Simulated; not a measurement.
# CsPF6, r2SCAN: a self-consistent calculation at fixed positions

Program: an electronic-structure code (development build), plane waves with its own PAW datasets. The cell is a known structure type with other elements put in, at an estimated volume. It was generated, and needn't be a real material.

## Input

Lengths are in Å, energies in eV and positions fractional. Keys for the starting density, mixing and convergence are left out.

```yaml
crystal:
  lattice:
    - [3.899703, 2.251496, 2.717231]
    - [-3.899703, 2.251496, 2.717231]
    - [0.0, -4.502993, 2.717231]
  atoms:
    - { symbol: Cs, position: [0.5, 0.5, 0.5] }
    - { symbol: P, position: [0.0, 0.0, 0.0] }
    - { symbol: F, position: [0.1993, 0.2839, 0.9179] }
    - { symbol: F, position: [0.9179, 0.1993, 0.2839] }
    - { symbol: F, position: [0.2839, 0.9179, 0.1993] }
    - { symbol: F, position: [0.8007, 0.7161, 0.0821] }
    - { symbol: F, position: [0.0821, 0.8007, 0.7161] }
    - { symbol: F, position: [0.7161, 0.0821, 0.8007] }
kpoints:
  mp_grid: { grid: [4, 4, 4], shift: [0.5, 0.5, 0.5] }
magnetization:
  spin_polarized: false
scf:
  occupations: { method: fermi_dirac, width: 0.0661 }
  lower_state_search: "off"
hamiltonian:
  pseudopotentials: { kind: paw }
  xc: r2scan
basis:
  ecutwfc: 500
```

## Result

- Free energy: -11306.8008 eV per cell, -1413.3501 eV per atom (its zero depends on the PAW datasets)
- Energy extrapolated to zero smearing: -11306.8008 eV per cell
- Valence electrons: 56
- k-points at the start of the run: 12
- Spin: not polarised

Electrons near each atom are the smooth valence density's integral over a sphere (radii in Å: Cs 1.40, P 1.39, F 0.96). The spheres may overlap, only waves up to 11 Å⁻¹ are summed, and the values aren't ionic charges.

| Atom | Electrons |
|---|---|
| Cs 1 | 6.68 |
| P 2 | 5.72 |
| F 3 | 6.67 |
| F 4 | 6.67 |
| F 5 | 6.67 |
| F 6 | 6.67 |
| F 7 | 6.67 |
| F 8 | 6.67 |

Long-wave Fourier components of the smooth valence density, as the integral over the cell of the density times exp(-iG·r), in electrons:

| h k l | d, Å | Re | Im |
|---|---|---|---|
| 0 0 1 | 5.201 | 9.70 | 0.00 |
| 0 1 0 | 5.201 | 9.70 | 0.00 |
| 1 0 0 | 5.201 | 9.70 | 0.00 |
| 0 1 -1 | 3.900 | 6.67 | 0.00 |
| 1 0 -1 | 3.900 | 6.67 | 0.00 |
| 1 -1 0 | 3.900 | 6.67 | 0.00 |
| 1 1 0 | 3.490 | 6.17 | 0.00 |
| 0 1 1 | 3.490 | 6.17 | 0.00 |
| 1 0 1 | 3.490 | 6.17 | 0.00 |
| 1 1 -1 | 3.120 | 4.55 | 0.00 |
| 1 -1 1 | 3.120 | 4.55 | 0.00 |
| 1 -1 -1 | 3.120 | 4.55 | 0.00 |
| 1 1 1 | 2.717 | -26.4 | 0.00 |
| 0 0 2 | 2.600 | -9.02 | 0.00 |

This state isn't known to be the ground state.
